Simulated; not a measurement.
# S4Ba2Ru2, r2SCAN with spin-orbit coupling: a self-consistent calculation at fixed positions

Program: an electronic-structure code (development build), plane waves with its own PAW datasets. The cell is a known structure type with other elements put in, then strained and with its atoms displaced. It was generated, and needn't be a real material.

## Input

Lengths are in Å, energies in eV and positions fractional. Keys for the starting density, mixing and convergence are left out.

```yaml
crystal:
  lattice:
    - [4.551417, 0.014016, -0.011845]
    - [0.014016, 4.584176, -0.041759]
    - [-0.023778, -0.083829, 9.120676]
  atoms:
    - { symbol: S, position: [0.81383, 0.234379, 0.502634] }
    - { symbol: S, position: [0.27213, 0.74215, 0.504005] }
    - { symbol: S, position: [0.260196, 0.259828, 0.15685] }
    - { symbol: S, position: [0.754904, 0.692032, 0.852749] }
    - { symbol: Ba, position: [0.25857, 0.2179, 0.821864] }
    - { symbol: Ba, position: [0.757575, 0.759467, 0.204837] }
    - { symbol: Ru, position: [0.268201, 0.239114, 0.419745], spin: 2, spin_axis: [0.99999, 0.00308, -0.0026] }
    - { symbol: Ru, position: [0.749574, 0.732883, 0.57508], spin: 2, spin_axis: [0.99999, 0.00308, -0.0026] }
kpoints:
  mp_grid: { grid: [4, 4, 2], shift: [0.5, 0.5, 0.5] }
magnetization:
  noncollinear: true
  spin_orbit: true
scf:
  occupations: { method: cold, width: 0.0724 }
hamiltonian:
  pseudopotentials: { kind: paw_fr }
  xc: r2scan
basis:
  ecutwfc: 500
```

## Result

- Free energy: -27301.7676 eV per cell, -3412.7209 eV per atom (its zero depends on the PAW datasets)
- Energy extrapolated to zero smearing: -27301.7683 eV per cell
- Valence electrons: 76
- k-points at the start of the run: 32
- Spin: spinor wavefunctions
- Total spin moment of the cell: about (2.0, 0.0, 0.0) μB

Electrons near each atom are the smooth valence density's integral over a sphere (radii in Å: S 1.32, Ba 1.40, Ru 1.40). The spheres may overlap, only waves up to 11 Å⁻¹ are summed, and the values aren't ionic charges. The spin moments are the program's own, under a smooth weight round each atom that overlaps its neighbours', so an atom can show some of a neighbour's spin and they needn't add up to the total.

| Atom | Electrons | Spin moment (x, y, z), μB |
|---|---|---|
| S 1 | 5.67 | 0.09, 0.00, 0.00 |
| S 2 | 5.65 | 0.07, 0.00, 0.00 |
| S 3 | 5.38 | 0.08, 0.00, 0.00 |
| S 4 | 5.32 | 0.05, 0.00, 0.00 |
| Ba 5 | 7.33 | 0.01, 0.00, 0.00 |
| Ba 6 | 7.34 | 0.02, 0.00, 0.00 |
| Ru 7 | 15.32 | 0.61, 0.00, 0.01 |
| Ru 8 | 15.26 | 0.63, 0.00, 0.00 |

Long-wave Fourier components of the smooth valence density, as its integral over the cell times exp(-iG·r), in electrons:

| h k l | d, Å | Re | Im |
|---|---|---|---|
| 0 0 1 | 9.119 | -24.9 | -0.89 |
| 0 1 0 | 4.583 | -0.56 | -0.12 |
| 0 0 2 | 4.560 | 11.0 | 1.80 |
| 1 0 0 | 4.551 | -0.56 | -0.19 |
| 0 1 -1 | 4.126 | 7.60 | 0.34 |
| 1 0 -1 | 4.081 | 7.98 | -1.05 |
| 0 1 1 | 4.066 | -8.03 | -2.19 |
| 1 0 1 | 4.064 | -7.74 | -0.15 |
| 0 1 -2 | 3.263 | -17.2 | -1.06 |
| 1 1 0 | 3.239 | -28.3 | -2.65 |
| 1 0 -2 | 3.229 | -16.2 | 0.81 |
| 1 -1 0 | 3.220 | 28.1 | -3.01 |
| 1 0 2 | 3.213 | 16.4 | -1.06 |
| 0 1 2 | 3.204 | 16.0 | 1.15 |

This state isn't known to be the ground state.
